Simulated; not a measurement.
# InNSc3F, a composed functional: a self-consistent calculation at fixed positions

Program: an electronic-structure code (development build), plane waves with its own PAW datasets. The cell is a crystal's, with a point defect. It was generated, and needn't be a real material.

## Input

Lengths are in Å, energies in eV and positions fractional. Keys for the starting density, mixing and convergence are left out.

```yaml
crystal:
  lattice:
    - [4.444918, 0.07439, -0.029581]
    - [0.07439, 4.56038, -0.053154]
    - [-0.029581, -0.053154, 4.451417]
  atoms:
    - { symbol: In, position: [0.034239, 0.047012, 0.015905] }
    - { symbol: "N", position: [0.510486, 0.49911, 0.513822] }
    - { symbol: Sc, position: [0.49403, 0.507325, 0.005135] }
    - { symbol: Sc, position: [0.993877, 0.51322, 0.445901] }
    - { symbol: Sc, position: [0.505793, 0.022865, 0.529868] }
    - { symbol: F, position: [0.043183, 0.546807, 0.00654] }
kpoints:
  mp_grid: { grid: [4, 4, 4], shift: [0.5, 0.5, 0.5] }
magnetization:
  spin_polarized: false
scf:
  occupations: { method: fermi_dirac, width: 0.0696 }
  lower_state_search: "off"
hamiltonian:
  pseudopotentials: { kind: paw }
  xc: { exchange: { slater: 0.58, rpw86: 0.42 }, correlation: pbe }
total_charge: -2
basis:
  ecutwfc: 420
```

## Result

- Free energy: -12969.7017 eV per cell, -2161.6169 eV per atom (its zero depends on the PAW datasets)
- Energy extrapolated to zero smearing: -12969.6736 eV per cell
- Valence electrons: 60
- k-points at the start of the run: 32
- Spin: not polarised

Electrons near each atom are the smooth valence density's integral over a sphere (radii in Å: In 1.40, N 1.02, Sc 1.40, F 0.96). The spheres may overlap, only waves up to 11 Å⁻¹ are summed, and the values aren't ionic charges.

| Atom | Electrons |
|---|---|
| In 1 | 11.94 |
| N 2 | 4.94 |
| Sc 3 | 10.27 |
| Sc 4 | 10.28 |
| Sc 5 | 10.00 |
| F 6 | 6.88 |

Long-wave Fourier components of the smooth valence density, as its integral over the cell times exp(-iG·r), in electrons:

| h k l | d, Å | Re | Im |
|---|---|---|---|
| 0 1 0 | 4.558 | -8.90 | -1.32 |
| 0 0 1 | 4.450 | 3.98 | -2.40 |
| 1 0 0 | 4.443 | 2.94 | -3.18 |
| 1 1 0 | 3.235 | -0.60 | 0.24 |
| 0 1 -1 | 3.222 | -1.14 | -2.90 |
| 1 0 -1 | 3.164 | 10.2 | 0.47 |
| 0 1 1 | 3.148 | -0.72 | 2.85 |
| 1 -1 0 | 3.130 | -0.52 | -0.68 |
| 1 0 1 | 3.124 | 9.70 | -8.62 |
| 1 1 -1 | 2.649 | 15.5 | -2.24 |
| 1 1 1 | 2.585 | 14.4 | -1.03 |
| 1 -1 1 | 2.569 | 14.6 | 2.82 |
| 1 -1 -1 | 2.552 | 14.5 | 1.85 |
| 0 2 0 | 2.279 | 25.1 | -8.20 |

This state isn't known to be the ground state.
